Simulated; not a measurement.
# CsPbCl3, RPBE: a self-consistent calculation at fixed positions

Program: an electronic-structure code (development build), plane waves with its own PAW datasets. The cell matches entry 1542142 of the Crystallography Open Database, at 1.025 times its volume per atom.

## Input

Lengths are in Å, energies in eV and positions fractional. Keys for the starting density, mixing and convergence are left out.

```yaml
crystal:
  lattice:
    - [5.65065203, 0.0, 0.0]
    - [0.0, 5.65065203, 0.0]
    - [0.0, 0.0, 5.65065203]
  atoms:
    - { symbol: Cs, position: [0.0, 0.0, 0.0] }
    - { symbol: Pb, position: [0.5, 0.5, 0.5] }
    - { symbol: Cl, position: [0.5, 0.5, 0.0] }
    - { symbol: Cl, position: [0.0, 0.5, 0.5] }
    - { symbol: Cl, position: [0.5, 0.0, 0.5] }
kpoints:
  mp_grid: { grid: [3, 3, 3], shift: [0.0, 0.0, 0.0] }
magnetization:
  spin_polarized: false
scf:
  occupations: { method: fermi_dirac }
  lower_state_search: "off"
hamiltonian:
  pseudopotentials: { kind: paw }
  xc: rpbe
basis:
  ecutwfc: 420
```

## Result

- Free energy: -20859.6437 eV per cell, -4171.9287 eV per atom (its zero depends on the PAW datasets)
- Energy extrapolated to zero smearing: -20859.6437 eV per cell
- Valence electrons: 44
- k-points at the start of the run: 4
- Spin: not polarised

Electrons near each atom are the smooth valence density's integral over a sphere (radii in Å: Cs 1.40, Pb 1.40, Cl 1.28). The spheres may overlap, only waves up to 11 Å⁻¹ are summed, and the values aren't ionic charges.

| Atom | Electrons |
|---|---|
| Cs 1 | 6.69 |
| Pb 2 | 11.84 |
| Cl 3 | 6.23 |
| Cl 4 | 6.23 |
| Cl 5 | 6.23 |

Long-wave Fourier components of the smooth valence density, as its integral over the cell times exp(-iG·r), in electrons:

| h k l | d, Å | Re | Im |
|---|---|---|---|
| 0 0 1 | 5.651 | -10.8 | 0.00 |
| 0 1 0 | 5.651 | -10.8 | 0.00 |
| 1 0 0 | 5.651 | -10.8 | 0.00 |
| 0 1 1 | 3.996 | 9.17 | 0.00 |
| 0 1 -1 | 3.996 | 9.17 | 0.00 |
| 1 0 1 | 3.996 | 9.17 | 0.00 |
| 1 0 -1 | 3.996 | 9.17 | 0.00 |
| 1 1 0 | 3.996 | 9.17 | 0.00 |
| 1 -1 0 | 3.996 | 9.17 | 0.00 |
| 1 1 1 | 3.262 | 7.34 | 0.00 |
| 1 1 -1 | 3.262 | 7.34 | 0.00 |
| 1 -1 1 | 3.262 | 7.34 | 0.00 |
| 1 -1 -1 | 3.262 | 7.34 | 0.00 |
| 0 0 2 | 2.825 | 19.4 | 0.00 |

This state isn't known to be the ground state.
